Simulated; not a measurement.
# Cu2Cl6Nb2Sc2, PBE: a self-consistent calculation at fixed positions

Program: an electronic-structure code (development build), plane waves with its own PAW datasets. The cell is disordered. It was generated, and needn't be a real material.

## Input

Lengths are in Å, energies in eV and positions fractional. Keys for the starting density, mixing and convergence are left out.

```yaml
crystal:
  lattice:
    - [6.743804, 0.53248, -0.696631]
    - [0.300695, 6.87945, 1.197045]
    - [0.046786, -0.202119, 6.775869]
  atoms:
    - { symbol: Cu, position: [0.161139, 0.59568, 0.017651] }
    - { symbol: Cu, position: [0.661937, 0.907363, 0.354691] }
    - { symbol: Cl, position: [0.979163, 0.060759, 0.195592] }
    - { symbol: Cl, position: [0.671044, 0.042037, 0.946579] }
    - { symbol: Cl, position: [0.752076, 0.680789, 0.904642] }
    - { symbol: Cl, position: [0.316273, 0.935877, 0.088763] }
    - { symbol: Nb, position: [0.75546, 0.422098, 0.300215] }
    - { symbol: Nb, position: [0.312731, 0.246724, 0.380162] }
    - { symbol: Cl, position: [0.014609, 0.445546, 0.678869] }
    - { symbol: Cl, position: [0.340869, 0.268513, 0.88006] }
    - { symbol: Sc, position: [0.389058, 0.645394, 0.615384] }
    - { symbol: Sc, position: [0.019209, 0.00312, 0.699648] }
kpoints:
  mp_grid: { grid: [3, 3, 3], shift: [0.5, 0.0, 0.5] }
magnetization:
  spin_polarized: false
scf:
  occupations: { method: fermi_dirac }
  lower_state_search: "off"
hamiltonian:
  pseudopotentials: { kind: paw }
  xc: pbe
basis:
  ecutwfc: 420
```

## Result

- Free energy: -33096.3922 eV per cell, -2758.0327 eV per atom (its zero depends on the PAW datasets)
- Energy extrapolated to zero smearing: -33096.1401 eV per cell
- Valence electrons: 128
- k-points at the start of the run: 14
- Spin: not polarised

Electrons near each atom are the smooth valence density's integral over a sphere (radii in Å: Cu 1.40, Cl 1.28, Nb 1.40, Sc 1.40). The spheres may overlap, only waves up to 11 Å⁻¹ are summed, and the values aren't ionic charges.

| Atom | Electrons |
|---|---|
| Cu 1 | 18.00 |
| Cu 2 | 18.03 |
| Cl 3 | 6.14 |
| Cl 4 | 6.19 |
| Cl 5 | 6.14 |
| Cl 6 | 6.17 |
| Nb 7 | 10.75 |
| Nb 8 | 10.80 |
| Cl 9 | 6.13 |
| Cl 10 | 6.17 |
| Sc 11 | 9.13 |
| Sc 12 | 9.11 |

Long-wave Fourier components of the smooth valence density, as its integral over the cell times exp(-iG·r), in electrons:

| h k l | d, Å | Re | Im |
|---|---|---|---|
| 0 1 0 | 6.870 | 2.49 | 6.81 |
| 1 0 0 | 6.721 | 1.67 | -5.25 |
| 0 0 1 | 6.666 | 5.11 | -12.9 |
| 0 1 1 | 5.200 | -12.8 | -0.64 |
| 1 1 0 | 5.115 | -13.5 | 14.4 |
| 1 0 -1 | 5.029 | -2.00 | -23.6 |
| 1 -1 0 | 4.544 | -1.54 | 19.3 |
| 1 0 1 | 4.484 | 26.3 | -3.51 |
| 0 1 -1 | 4.454 | -4.26 | 16.5 |
| 1 1 1 | 4.113 | 1.53 | 26.4 |
| 1 -1 -1 | 4.112 | -17.9 | -11.9 |
| 1 1 -1 | 4.005 | 3.56 | 3.03 |
| 1 -1 1 | 3.477 | -16.3 | -1.48 |
| 0 2 0 | 3.435 | 19.4 | -2.58 |

This state isn't known to be the ground state.
